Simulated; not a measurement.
# ErO2, PBE: a self-consistent calculation at fixed positions

Program: an electronic-structure code (development build), plane waves with its own PAW datasets. The cell is a known structure type with other elements put in, then strained and with its atoms displaced. It was generated, and needn't be a real material.

## Input

Lengths are in Å, energies in eV and positions fractional. Keys for the starting density, mixing and convergence are left out.

```yaml
crystal:
  lattice:
    - [0.006567, 2.608655, 2.742069]
    - [2.638651, 0.04187, 2.706766]
    - [2.684165, 2.618866, -0.003643]
  atoms:
    - { symbol: Er, position: [0.995295, 0.03977, 0.995554] }
    - { symbol: O, position: [0.272588, 0.254877, 0.221819] }
    - { symbol: O, position: [0.769253, 0.777918, 0.714909] }
kpoints:
  mp_grid: { grid: [6, 6, 6], shift: [0.5, 0.5, 0.0] }
magnetization:
  spin_polarized: false
scf:
  occupations: { method: fermi_dirac }
  lower_state_search: "off"
hamiltonian:
  pseudopotentials: { kind: paw }
  xc: pbe
basis:
  ecutwfc: 420
```

## Result

- Free energy: -13223.4174 eV per cell, -4407.8058 eV per atom (its zero depends on the PAW datasets)
- Energy extrapolated to zero smearing: -13223.2117 eV per cell
- Valence electrons: 34
- k-points at the start of the run: 108
- Spin: not polarised

Electrons near each atom are the smooth valence density's integral over a sphere (radii in Å: Er 1.40, O 0.95). The spheres may overlap, only waves up to 11 Å⁻¹ are summed, and the values aren't ionic charges.

| Atom | Electrons |
|---|---|
| Er 1 | 20.15 |
| O 2 | 5.61 |
| O 3 | 5.61 |

Long-wave Fourier components of the smooth valence density, as its integral over the cell times exp(-iG·r), in electrons:

| h k l | d, Å | Re | Im |
|---|---|---|---|
| 0 0 1 | 3.091 | 14.5 | 0.38 |
| 1 1 1 | 3.087 | 14.1 | -2.80 |
| 1 0 0 | 3.074 | 14.6 | 0.44 |
| 0 1 0 | 3.021 | 14.7 | -3.66 |
| 1 1 0 | 2.726 | 5.05 | -1.01 |
| 0 1 1 | 2.658 | 4.77 | -3.73 |
| 1 0 1 | 2.592 | 4.95 | 0.20 |
| 1 0 -1 | 1.917 | 15.0 | -1.82 |
| 2 1 1 | 1.890 | 14.8 | -2.45 |
| 1 2 1 | 1.889 | 14.0 | -4.79 |
| 1 1 2 | 1.875 | 14.6 | -0.64 |
| 0 1 -1 | 1.867 | 14.1 | -4.16 |
| 1 -1 0 | 1.837 | 14.0 | 2.36 |
| 2 1 0 | 1.641 | 7.36 | -1.39 |

This state isn't known to be the ground state.
